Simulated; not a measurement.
# Ba2Sm4Ni2O10, a composed functional: a self-consistent calculation at fixed positions

Program: an electronic-structure code (development build), plane waves with its own PAW datasets. The cell is disordered. It was generated, and needn't be a real material.

## Input

Lengths are in Å, energies in eV and positions fractional. Keys for the starting density, mixing and convergence are left out.

```yaml
crystal:
  lattice:
    - [6.209472, -0.212232, 0.127868]
    - [0.663022, 5.699635, 1.097762]
    - [-0.837633, -1.060173, 7.588238]
  atoms:
    - { symbol: Ba, position: [0.580253, 0.034343, 0.47725] }
    - { symbol: Ba, position: [0.117418, 0.324651, 0.887486] }
    - { symbol: Sm, position: [0.739246, 0.522255, 0.358784] }
    - { symbol: Sm, position: [0.941443, 0.853792, 0.09316] }
    - { symbol: Sm, position: [0.607379, 0.368722, 0.809682] }
    - { symbol: Sm, position: [0.1003, 0.950876, 0.565865] }
    - { symbol: Ni, position: [0.310025, 0.709986, 0.311332] }
    - { symbol: Ni, position: [0.370872, 0.032742, 0.137018] }
    - { symbol: O, position: [0.862082, 0.021034, 0.797637] }
    - { symbol: O, position: [0.566149, 0.783476, 0.846399] }
    - { symbol: O, position: [0.689814, 0.190157, 0.117742] }
    - { symbol: O, position: [0.959444, 0.581755, 0.626369] }
    - { symbol: O, position: [0.551404, 0.765148, 0.060369] }
    - { symbol: O, position: [0.974231, 0.734554, 0.801836] }
    - { symbol: O, position: [0.323611, 0.683274, 0.771336] }
    - { symbol: O, position: [0.022938, 0.223783, 0.316688] }
    - { symbol: O, position: [0.736317, 0.71957, 0.695938] }
    - { symbol: O, position: [0.293354, 0.797534, 0.962507] }
kpoints:
  mp_grid: { grid: [3, 3, 3], shift: [0.0, 0.5, 0.5] }
magnetization:
  spin_polarized: false
scf:
  occupations: { method: fermi_dirac }
  lower_state_search: "off"
hamiltonian:
  pseudopotentials: { kind: paw }
  xc:
    exchange: { pbe: { weight: 1.0, kappa: 0.83, mu: 0.1602 } }
    correlation: pbesol
basis:
  ecutwfc: 420
```

## Result

- Free energy: -61803.0640 eV per cell, -3433.5036 eV per atom (its zero depends on the PAW datasets)
- Energy extrapolated to zero smearing: -61801.5399 eV per cell
- Valence electrons: 180
- k-points at the start of the run: 14
- Spin: not polarised

Electrons near each atom are the smooth valence density's integral over a sphere (radii in Å: Ba 1.40, Sm 1.40, Ni 1.38, O 0.95). The spheres may overlap, only waves up to 11 Å⁻¹ are summed, and the values aren't ionic charges.

| Atom | Electrons |
|---|---|
| Ba 1 | 7.57 |
| Ba 2 | 7.57 |
| Sm 3 | 13.79 |
| Sm 4 | 13.81 |
| Sm 5 | 13.82 |
| Sm 6 | 13.84 |
| Ni 7 | 17.50 |
| Ni 8 | 17.76 |
| O 9 | 5.63 |
| O 10 | 5.54 |
| O 11 | 5.50 |
| O 12 | 5.63 |
| O 13 | 5.56 |
| O 14 | 5.63 |
| O 15 | 5.54 |
| O 16 | 5.46 |
| O 17 | 5.65 |
| O 18 | 5.55 |

Long-wave Fourier components of the smooth valence density, as its integral over the cell times exp(-iG·r), in electrons:

| h k l | d, Å | Re | Im |
|---|---|---|---|
| 0 0 1 | 7.673 | 12.2 | -4.00 |
| 1 0 0 | 6.169 | -3.40 | -0.25 |
| 0 1 0 | 5.815 | 17.6 | 34.6 |
| 1 0 -1 | 5.027 | 3.01 | -13.2 |
| 0 1 1 | 4.740 | 13.3 | -12.4 |
| 1 0 1 | 4.615 | -27.1 | 7.61 |
| 0 1 -1 | 4.536 | 11.4 | 10.6 |
| 1 1 0 | 4.429 | 19.0 | -16.6 |
| 1 -1 0 | 4.058 | -10.5 | -19.8 |
| 1 1 -1 | 3.883 | 10.4 | 5.09 |
| 0 0 2 | 3.836 | -19.5 | 3.28 |
| 1 1 1 | 3.791 | -22.9 | 9.11 |
| 1 -1 -1 | 3.727 | -0.23 | -14.1 |
| 1 -1 1 | 3.462 | -0.91 | 21.2 |

This state isn't known to be the ground state.
